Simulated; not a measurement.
# AgCrSe2Ti2O2Br2, a composed functional +U: a self-consistent calculation at fixed positions

Program: an electronic-structure code (development build), plane waves with its own PAW datasets. The cell is a stack of two films. It was generated, and needn't be a real material.

## Input

Lengths are in Å, energies in eV and positions fractional. Keys for the starting density, mixing and convergence are left out.

```yaml
crystal:
  lattice:
    - [8.749323, 0.012823, 0.002076]
    - [0.368441, -3.527841, 0.005676]
    - [0.001542, -0.010278, 6.467535]
  atoms:
    - { symbol: Ag, position: [0.953816, 0.516574, 0.107415] }
    - { symbol: Cr, position: [0.434703, 0.327863, 0.203946], spin: 3.0 }
    - { symbol: Se, position: [0.169785, 0.413327, 0.348522] }
    - { symbol: Se, position: [0.699924, 0.163516, 0.053347] }
    - { symbol: Ti, position: [0.490597, 0.823744, 0.564109], spin: 1.0 }
    - { symbol: Ti, position: [0.264115, 0.295599, 0.837229], spin: 1.0 }
    - { symbol: O, position: [0.318946, 0.308818, 0.550604] }
    - { symbol: O, position: [0.440611, 0.785127, 0.82855] }
    - { symbol: Br, position: [0.699691, 0.305154, 0.544309] }
    - { symbol: Br, position: [0.042462, 0.803597, 0.837511] }
kpoints:
  mp_grid: { grid: [2, 5, 3], shift: [0.0, 0.5, 0.0] }
magnetization:
  spin_polarized: true
scf:
  occupations: { method: fermi_dirac }
hamiltonian:
  pseudopotentials: { kind: paw }
  xc: { exchange: r2scan, correlation: pbesol }
  hubbard:
    projectors: all-electron-ortho-atomic
    sites:
      - { species: Cr, l: d, u_eff: 5.36 }
      - { species: Ti, l: d, u_eff: 6.28 }
basis:
  ecutwfc: 500
```

## Result

- Free energy: -33714.7369 eV per cell, -3371.4737 eV per atom (its zero depends on the PAW datasets)
- Energy extrapolated to zero smearing: -33714.7075 eV per cell
- Valence electrons: 115
- k-points at the start of the run: 16
- Spin: collinear
- Total spin moment of the cell: about 3.1 μB

Electrons near each atom are the smooth valence density's integral over a sphere (radii in Å: Ag 1.40, Cr 1.40, Se 1.40, Ti 1.40, O 0.95, Br 1.40). The spheres may overlap, only waves up to 11 Å⁻¹ are summed, and the values aren't ionic charges. The spin moments are the program's own, from other spheres that don't overlap.

| Atom | Electrons | Spin moment, μB |
|---|---|---|
| Ag 1 | 18.29 | -0.03 |
| Cr 2 | 13.13 | 3.97 |
| Se 3 | 15.37 | -0.04 |
| Se 4 | 14.92 | -0.52 |
| Ti 5 | 11.24 | 0.69 |
| Ti 6 | 11.01 | -1.23 |
| O 7 | 5.85 | 0.04 |
| O 8 | 5.78 | -0.06 |
| Br 9 | 6.24 | -0.06 |
| Br 10 | 6.52 | 0.00 |

Long-wave Fourier components of the smooth valence density, as its integral over the cell times exp(-iG·r), in electrons:

| h k l | d, Å | Re | Im |
|---|---|---|---|
| 1 0 0 | 8.703 | -8.01 | -13.6 |
| 0 0 1 | 6.468 | 13.1 | -13.1 |
| 1 0 1 | 5.191 | 17.8 | 6.23 |
| 1 0 -1 | 5.191 | 8.91 | 24.8 |
| 2 0 0 | 4.352 | 3.66 | 2.97 |
| 2 0 1 | 3.611 | 1.42 | 1.30 |
| 2 0 -1 | 3.610 | 5.62 | 11.7 |
| 0 1 0 | 3.528 | -22.2 | -24.5 |
| 1 1 0 | 3.393 | -22.5 | 19.5 |
| 0 0 2 | 3.234 | 3.81 | -11.0 |
| 1 -1 0 | 3.159 | -11.4 | 8.94 |
| 0 1 1 | 3.102 | -17.0 | 12.2 |
| 0 1 -1 | 3.093 | 15.0 | -24.9 |
| 1 0 2 | 3.031 | 24.1 | 24.3 |

This state isn't known to be the ground state.
